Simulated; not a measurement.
# Pt3Sn, a composed functional: a self-consistent calculation at fixed positions

Program: an electronic-structure code (development build), plane waves with its own PAW datasets. The cell is a known structure type with other elements put in, at an estimated volume. It was generated, and needn't be a real material.

## Input

Lengths are in Å, energies in eV and positions fractional. Keys for the starting density, mixing and convergence are left out.

```yaml
crystal:
  lattice:
    - [3.975725, 0.0, 0.0]
    - [0.0, 3.975725, 0.0]
    - [0.0, 0.0, 3.975725]
  atoms:
    - { symbol: Pt, position: [0.5, 0.5, 0.0] }
    - { symbol: Pt, position: [0.0, 0.5, 0.5] }
    - { symbol: Pt, position: [0.5, 0.0, 0.5] }
    - { symbol: Sn, position: [0.0, 0.0, 0.0] }
kpoints:
  mp_grid: { grid: [5, 5, 5], shift: [0.0, 0.0, 0.0] }
magnetization:
  spin_polarized: false
scf:
  occupations: { method: fermi_dirac }
  lower_state_search: "off"
hamiltonian:
  pseudopotentials: { kind: paw }
  xc: { exchange: { rpbe: 0.89, pbe: 0.11 }, correlation: lyp }
basis:
  ecutwfc: 420
```

## Result

- Free energy: -43591.4005 eV per cell, -10897.8501 eV per atom (its zero depends on the PAW datasets)
- Energy extrapolated to zero smearing: -43591.3808 eV per cell
- Valence electrons: 68
- k-points at the start of the run: 10
- Spin: not polarised

Electrons near each atom are the smooth valence density's integral over a sphere (radii in Å: Pt 1.40, Sn 1.40). The spheres may overlap, only waves up to 11 Å⁻¹ are summed, and the values aren't ionic charges.

| Atom | Electrons |
|---|---|
| Pt 1 | 17.18 |
| Pt 2 | 17.18 |
| Pt 3 | 17.18 |
| Sn 4 | 12.46 |

Long-wave Fourier components of the smooth valence density, as its integral over the cell times exp(-iG·r), in electrons:

| h k l | d, Å | Re | Im |
|---|---|---|---|
| 0 0 1 | 3.976 | -3.45 | 0.00 |
| 0 1 0 | 3.976 | -3.45 | 0.00 |
| 1 0 0 | 3.976 | -3.45 | 0.00 |
| 0 1 1 | 2.811 | -2.56 | 0.00 |
| 0 1 -1 | 2.811 | -2.56 | 0.00 |
| 1 0 1 | 2.811 | -2.56 | 0.00 |
| 1 0 -1 | 2.811 | -2.56 | 0.00 |
| 1 1 0 | 2.811 | -2.56 | 0.00 |
| 1 -1 0 | 2.811 | -2.56 | 0.00 |
| 1 1 1 | 2.295 | 30.1 | 0.00 |
| 1 1 -1 | 2.295 | 30.1 | 0.00 |
| 1 -1 1 | 2.295 | 30.1 | 0.00 |
| 1 -1 -1 | 2.295 | 30.1 | 0.00 |
| 0 0 2 | 1.988 | 24.1 | 0.00 |

This state isn't known to be the ground state.
